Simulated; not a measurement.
# Sb2Ag2Sc2, a composed functional: a self-consistent calculation at fixed positions

Program: an electronic-structure code (development build), plane waves with its own PAW datasets. The cell is a known structure type with other elements put in, at an estimated volume. It was generated, and needn't be a real material.

## Input

Lengths are in Å, energies in eV and positions fractional. Keys for the starting density, mixing and convergence are left out.

```yaml
crystal:
  lattice:
    - [4.540001, 0.0, 0.0]
    - [0.0, 4.540001, 0.0]
    - [0.0, 0.0, 7.076794]
  atoms:
    - { symbol: Sb, position: [0.25, 0.25, 0.7292] }
    - { symbol: Sb, position: [0.75, 0.75, 0.2708] }
    - { symbol: Ag, position: [0.75, 0.25, 0.0] }
    - { symbol: Ag, position: [0.25, 0.75, 0.0] }
    - { symbol: Sc, position: [0.25, 0.25, 0.333] }
    - { symbol: Sc, position: [0.75, 0.75, 0.667] }
kpoints:
  mp_grid: { grid: [4, 4, 3], shift: [0.0, 0.0, 0.0] }
magnetization:
  spin_polarized: false
scf:
  occupations: { method: gaussian, width: 0.0113 }
  lower_state_search: "off"
hamiltonian:
  pseudopotentials: { kind: paw }
  xc:
    exchange: { pbe: { weight: 1.0, kappa: 0.472, mu: 0.264 } }
    correlation: pbesol
basis:
  ecutwfc: 420
```

## Result

- Free energy: -32563.2166 eV per cell, -5427.2028 eV per atom (its zero depends on the PAW datasets)
- Energy extrapolated to zero smearing: -32563.2162 eV per cell
- Valence electrons: 90
- k-points at the start of the run: 12
- Spin: not polarised

Electrons near each atom are the smooth valence density's integral over a sphere (radii in Å: Sb 1.40, Ag 1.40, Sc 1.40). The spheres may overlap, only waves up to 11 Å⁻¹ are summed, and the values aren't ionic charges.

| Atom | Electrons |
|---|---|
| Sb 1 | 13.18 |
| Sb 2 | 13.18 |
| Ag 3 | 18.04 |
| Ag 4 | 18.04 |
| Sc 5 | 9.40 |
| Sc 6 | 9.40 |

Long-wave Fourier components of the smooth valence density, as its integral over the cell times exp(-iG·r), in electrons:

| h k l | d, Å | Re | Im |
|---|---|---|---|
| 0 0 1 | 7.077 | 21.8 | 0.00 |
| 0 1 1 | 3.821 | 8.04 | 0.00 |
| 0 1 -1 | 3.821 | -8.04 | 0.00 |
| 1 0 1 | 3.821 | 8.04 | 0.00 |
| 1 0 -1 | 3.821 | -8.04 | 0.00 |
| 0 0 2 | 3.538 | 1.58 | 0.00 |
| 1 1 0 | 3.210 | -5.59 | 0.00 |
| 1 -1 0 | 3.210 | 5.59 | 0.00 |
| 1 1 1 | 2.924 | 33.3 | 0.00 |
| 1 1 -1 | 2.924 | 33.3 | 0.00 |
| 1 -1 1 | 2.924 | -33.3 | 0.00 |
| 1 -1 -1 | 2.924 | -33.3 | 0.00 |
| 0 1 2 | 2.791 | 5.81 | 0.00 |
| 0 1 -2 | 2.791 | -5.81 | 0.00 |

This state isn't known to be the ground state.
